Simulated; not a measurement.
# LaFe2As2, PBEsol +U: a self-consistent calculation at fixed positions

Program: an electronic-structure code (development build), plane waves with its own PAW datasets. The cell is a known structure type with other elements put in, at an estimated volume. It was generated, and needn't be a real material.

## Input

Lengths are in Å, energies in eV and positions fractional. Keys for the starting density, mixing and convergence are left out.

```yaml
crystal:
  lattice:
    - [2.138123, 3.703337, 0.0]
    - [-2.138123, 3.703337, 0.0]
    - [0.0, 0.0, 7.025261]
  atoms:
    - { symbol: La, position: [0.0, 0.0, 0.0] }
    - { symbol: Fe, position: [0.3333, 0.3334, 0.6342], spin: 4.0 }
    - { symbol: Fe, position: [0.6667, 0.6666, 0.3658], spin: 4.0 }
    - { symbol: As, position: [0.3333, 0.3334, 0.2507] }
    - { symbol: As, position: [0.6667, 0.6666, 0.7493] }
kpoints:
  mp_grid: { grid: [5, 5, 3], shift: [0.0, 0.0, 0.0] }
magnetization:
  spin_polarized: true
  magnetic_field: 4.44
scf:
  occupations: { method: tetrahedron }
hamiltonian:
  pseudopotentials: { kind: paw }
  xc: pbesol
  hubbard:
    projectors: all-electron-ortho-atomic
    sites: [{ species: Fe, l: d, u: 7.55, j: 0.52 }]
basis:
  ecutwfc: 420
```

## Result

- Free energy: -24682.2025 eV per cell, -4936.4405 eV per atom (its zero depends on the PAW datasets)
- Valence electrons: 73
- k-points at the start of the run: 38 (the crystal's symmetry wasn't imposed)
- Spin: collinear
- Total spin moment of the cell: about 7.0 μB

Electrons near each atom are the smooth valence density's integral over a sphere (radii in Å: La 1.40, Fe 1.40, As 1.40). The spheres may overlap, only waves up to 11 Å⁻¹ are summed, and the values aren't ionic charges. The spin moments are the program's own, from other spheres that don't overlap.

| Atom | Electrons | Spin moment, μB |
|---|---|---|
| La 1 | 8.23 | 0.05 |
| Fe 2 | 15.04 | 3.64 |
| Fe 3 | 15.33 | 2.83 |
| As 4 | 14.25 | -0.02 |
| As 5 | 14.29 | -0.02 |

Long-wave Fourier components of the smooth valence density, as the integral over the cell of the density times exp(-iG·r), in electrons:

| h k l | d, Å | Re | Im |
|---|---|---|---|
| 0 0 1 | 7.025 | -11.0 | -0.15 |
| 0 1 0 | 3.703 | -18.6 | 0.21 |
| 1 0 0 | 3.703 | -18.6 | 0.21 |
| 1 1 0 | 3.703 | -18.6 | -0.18 |
| 0 0 2 | 3.513 | -20.0 | 0.18 |
| 0 1 1 | 3.276 | 9.38 | -0.07 |
| 0 1 -1 | 3.276 | 15.6 | -0.18 |
| 1 0 1 | 3.276 | 9.38 | -0.07 |
| 1 0 -1 | 3.276 | 15.6 | -0.18 |
| 1 1 1 | 3.276 | 15.6 | 0.23 |
| 1 1 -1 | 3.276 | 9.44 | 0.04 |
| 0 1 2 | 2.549 | -4.52 | -0.12 |
| 0 1 -2 | 2.549 | 30.7 | 0.00 |
| 1 0 2 | 2.549 | -4.54 | -0.12 |

This state isn't known to be the ground state.
